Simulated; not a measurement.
# In2P, a composed functional: a self-consistent calculation at fixed positions

Program: an electronic-structure code (development build), plane waves with its own PAW datasets. The cell is a known structure type with other elements put in, then strained and with its atoms displaced. It was generated, and needn't be a real material.

## Input

Lengths are in Å, energies in eV and positions fractional. Keys for the starting density, mixing and convergence are left out.

```yaml
crystal:
  lattice:
    - [0.175957, 3.156282, 3.148962]
    - [3.268156, 0.093161, 3.231758]
    - [3.287547, 3.258469, 0.07377]
  atoms:
    - { symbol: In, position: [0.24394, 0.183306, 0.268681] }
    - { symbol: In, position: [0.767006, 0.828081, 0.701209] }
    - { symbol: P, position: [0.926409, 0.036795, 0.979883] }
kpoints:
  mp_grid: { grid: [5, 5, 5], shift: [0.0, 0.5, 0.0] }
magnetization:
  spin_polarized: false
scf:
  occupations: { method: fermi_dirac }
  lower_state_search: "off"
hamiltonian:
  pseudopotentials: { kind: paw }
  xc: { exchange: pbe, correlation: pbe }
basis:
  ecutwfc: 420
```

## Result

- Free energy: -11949.3627 eV per cell, -3983.1209 eV per atom (its zero depends on the PAW datasets)
- Energy extrapolated to zero smearing: -11949.3355 eV per cell
- Valence electrons: 31
- k-points at the start of the run: 63
- Spin: not polarised

Electrons near each atom are the smooth valence density's integral over a sphere (radii in Å: In 1.40, P 1.39). The spheres may overlap, only waves up to 11 Å⁻¹ are summed, and the values aren't ionic charges.

| Atom | Electrons |
|---|---|
| In 1 | 11.68 |
| In 2 | 11.65 |
| P 3 | 4.65 |

Long-wave Fourier components of the smooth valence density, as its integral over the cell times exp(-iG·r), in electrons:

| h k l | d, Å | Re | Im |
|---|---|---|---|
| 1 1 1 | 3.788 | -3.08 | 0.80 |
| 0 0 1 | 3.673 | -1.16 | -0.03 |
| 0 1 0 | 3.644 | 10.1 | -0.84 |
| 1 0 0 | 3.519 | 3.43 | 1.06 |
| 0 1 1 | 3.182 | -13.4 | -1.11 |
| 1 0 1 | 3.156 | -13.9 | 0.14 |
| 1 1 0 | 3.151 | -11.6 | 1.40 |
| 1 1 2 | 2.313 | 12.0 | 1.75 |
| 1 2 1 | 2.296 | 8.90 | 0.03 |
| 0 1 -1 | 2.236 | 9.20 | -1.34 |
| 2 1 1 | 2.224 | 10.5 | 0.38 |
| 1 0 -1 | 2.186 | 10.7 | -1.13 |
| 1 -1 0 | 2.175 | 10.3 | 0.37 |
| 1 2 2 | 1.976 | 5.18 | 0.45 |

This state isn't known to be the ground state.
